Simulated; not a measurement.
# Si10Ca5Cu10, r2SCAN: a self-consistent calculation at fixed positions

Program: an electronic-structure code (development build), plane waves with its own PAW datasets. The cell is a slab in vacuum. It was generated, and needn't be a real material.

## Input

Lengths are in Å, energies in eV and positions fractional. Keys for the starting density, mixing and convergence are left out.

```yaml
crystal:
  lattice:
    - [5.792035, 0.0, 0.0]
    - [-1.415491, 3.768026, 0.0]
    - [0.0, 0.0, 35.51300271]
  atoms:
    - { symbol: Si, position: [0.383342, 0.756847, 0.29331197] }
    - { symbol: Si, position: [0.649184, 0.908293, 0.39657728] }
    - { symbol: Si, position: [0.89662, 0.952259, 0.49542078] }
    - { symbol: Si, position: [0.154829, 0.060163, 0.60629442] }
    - { symbol: Si, position: [0.527691, 0.331309, 0.70093345] }
    - { symbol: Si, position: [0.975812, 0.488967, 0.32112366] }
    - { symbol: Si, position: [0.248723, 0.652078, 0.41003927] }
    - { symbol: Si, position: [0.487408, 0.770805, 0.51388547] }
    - { symbol: Si, position: [0.828729, 0.026612, 0.62059539] }
    - { symbol: Si, position: [0.069754, 0.119116, 0.73431995] }
    - { symbol: Ca, position: [0.033775, 0.087872, 0.23934895] }
    - { symbol: Ca, position: [0.333334, 0.179775, 0.36064668] }
    - { symbol: Ca, position: [0.658028, 0.370358, 0.46814364] }
    - { symbol: Ca, position: [0.866579, 0.475037, 0.56006198] }
    - { symbol: Ca, position: [0.164558, 0.474755, 0.67291401] }
    - { symbol: Cu, position: [0.590135, 0.333419, 0.27354646] }
    - { symbol: Cu, position: [0.835678, 0.492219, 0.39219223] }
    - { symbol: Cu, position: [0.173572, 0.575587, 0.49203691] }
    - { symbol: Cu, position: [0.397878, 0.753396, 0.59135024] }
    - { symbol: Cu, position: [0.721131, 0.900603, 0.69967498] }
    - { symbol: Cu, position: [0.799935, 0.902938, 0.32330421] }
    - { symbol: Cu, position: [0.94978, 0.973003, 0.42966974] }
    - { symbol: Cu, position: [0.284903, 0.100699, 0.54342546] }
    - { symbol: Cu, position: [0.588747, 0.366983, 0.64385583] }
    - { symbol: Cu, position: [0.914014, 0.533308, 0.76065105] }
kpoints:
  mp_grid: { grid: [4, 5, 1], shift: [0.0, 0.0, 0.0] }
magnetization:
  spin_polarized: false
scf:
  occupations: { method: fermi_dirac }
  lower_state_search: "off"
hamiltonian:
  pseudopotentials: { kind: paw }
  xc: r2scan
efield:
  axis: 3
  dipole_correction: true
basis:
  ecutwfc: 500
```

## Result

- Free energy: -81806.5657 eV per cell, -3272.2626 eV per atom (its zero depends on the PAW datasets)
- Energy extrapolated to zero smearing: -81806.4139 eV per cell
- Valence electrons: 280
- k-points at the start of the run: 11
- Spin: not polarised

Electrons near each atom are the smooth valence density's integral over a sphere (radii in Å: Si 1.40, Ca 1.40, Cu 1.40). The spheres may overlap, only waves up to 11 Å⁻¹ are summed, and the values aren't ionic charges.

| Atom | Electrons |
|---|---|
| Si 1 | 3.31 |
| Si 2 | 4.08 |
| Si 3 | 3.71 |
| Si 4 | 3.96 |
| Si 5 | 3.74 |
| Si 6 | 3.52 |
| Si 7 | 3.48 |
| Si 8 | 4.28 |
| Si 9 | 3.83 |
| Si 10 | 3.32 |
| Ca 11 | 8.26 |
| Ca 12 | 8.62 |
| Ca 13 | 8.78 |
| Ca 14 | 8.56 |
| Ca 15 | 8.68 |
| Cu 16 | 18.46 |
| Cu 17 | 19.07 |
| Cu 18 | 19.01 |
| Cu 19 | 18.63 |
| Cu 20 | 18.85 |
| Cu 21 | 18.79 |
| Cu 22 | 19.08 |
| Cu 23 | 18.73 |
| Cu 24 | 18.80 |
| Cu 25 | 18.27 |

Long-wave Fourier components of the smooth valence density, as its integral over the cell times exp(-iG·r), in electrons:

| h k l | d, Å | Re | Im |
|---|---|---|---|
| 0 0 1 | 35.513 | -167 | 4.71 |
| 0 0 2 | 17.756 | -11.2 | 0.08 |
| 0 0 3 | 11.838 | 42.9 | -2.48 |
| 0 0 4 | 8.878 | 15.4 | -2.68 |
| 0 0 5 | 7.103 | -16.5 | 2.04 |
| 0 0 6 | 5.919 | -19.5 | 1.32 |
| 1 0 0 | 5.422 | 13.2 | 34.7 |
| 1 0 1 | 5.360 | 6.51 | -8.00 |
| 1 0 -1 | 5.360 | -13.8 | 7.26 |
| 1 0 2 | 5.186 | -26.1 | -11.4 |
| 1 0 -2 | 5.186 | 33.3 | -90.5 |
| 0 0 7 | 5.073 | 14.4 | 9.29 |
| 1 0 3 | 4.930 | 12.1 | -5.51 |
| 1 0 -3 | 4.930 | -62.9 | 103 |

This state isn't known to be the ground state.
